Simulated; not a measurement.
# Mo6Ga2, r2SCAN: a self-consistent calculation at fixed positions

Program: an electronic-structure code (development build), plane waves with its own PAW datasets. The cell is a known structure type with other elements put in, at an estimated volume. It was generated, and needn't be a real material.

## Input

Lengths are in Å, energies in eV and positions fractional. Keys for the starting density, mixing and convergence are left out.

```yaml
crystal:
  lattice:
    - [4.99134552, 0.0, 0.0]
    - [0.0, 4.99134552, 0.0]
    - [0.0, 0.0, 4.99134552]
  atoms:
    - { symbol: Mo, position: [0.25, 0.0, 0.5] }
    - { symbol: Mo, position: [0.5, 0.75, 0.0] }
    - { symbol: Mo, position: [0.75, 0.0, 0.5] }
    - { symbol: Mo, position: [0.5, 0.25, 0.0] }
    - { symbol: Mo, position: [0.0, 0.5, 0.75] }
    - { symbol: Mo, position: [0.0, 0.5, 0.25] }
    - { symbol: Ga, position: [0.0, 0.0, 0.0] }
    - { symbol: Ga, position: [0.5, 0.5, 0.5] }
kpoints:
  mp_grid: { grid: [4, 4, 4], shift: [0.5, 0.5, 0.5] }
magnetization:
  spin_polarized: false
scf:
  occupations: { method: fermi_dirac }
  lower_state_search: "off"
hamiltonian:
  pseudopotentials: { kind: paw }
  xc: r2scan
basis:
  ecutwfc: 500
```

## Result

- Free energy: -37387.7317 eV per cell, -4673.4665 eV per atom (its zero depends on the PAW datasets)
- Energy extrapolated to zero smearing: -37387.6879 eV per cell
- Valence electrons: 110
- k-points at the start of the run: 4
- Spin: not polarised

Electrons near each atom are the smooth valence density's integral over a sphere (radii in Å: Mo 1.40, Ga 1.40). The spheres may overlap, only waves up to 11 Å⁻¹ are summed, and the values aren't ionic charges.

| Atom | Electrons |
|---|---|
| Mo 1 | 12.75 |
| Mo 2 | 12.75 |
| Mo 3 | 12.75 |
| Mo 4 | 12.75 |
| Mo 5 | 12.75 |
| Mo 6 | 12.75 |
| Ga 7 | 12.53 |
| Ga 8 | 12.53 |

Long-wave Fourier components of the smooth valence density, as its integral over the cell times exp(-iG·r), in electrons:

| h k l | d, Å | Re | Im |
|---|---|---|---|
| 0 1 1 | 3.529 | 1.82 | 0.00 |
| 0 1 -1 | 3.529 | 1.82 | 0.00 |
| 1 0 1 | 3.529 | 1.82 | 0.00 |
| 1 0 -1 | 3.529 | 1.82 | 0.00 |
| 1 1 0 | 3.529 | 1.82 | 0.00 |
| 1 -1 0 | 3.529 | 1.82 | 0.00 |
| 0 0 2 | 2.496 | 28.6 | 0.00 |
| 0 2 0 | 2.496 | 28.6 | 0.00 |
| 2 0 0 | 2.496 | 28.6 | 0.00 |
| 0 1 2 | 2.232 | 20.7 | 0.00 |
| 0 1 -2 | 2.232 | 20.7 | 0.00 |
| 0 2 1 | 2.232 | -20.7 | 0.00 |
| 0 2 -1 | 2.232 | -20.7 | 0.00 |
| 1 0 2 | 2.232 | -20.7 | 0.00 |

This state isn't known to be the ground state.
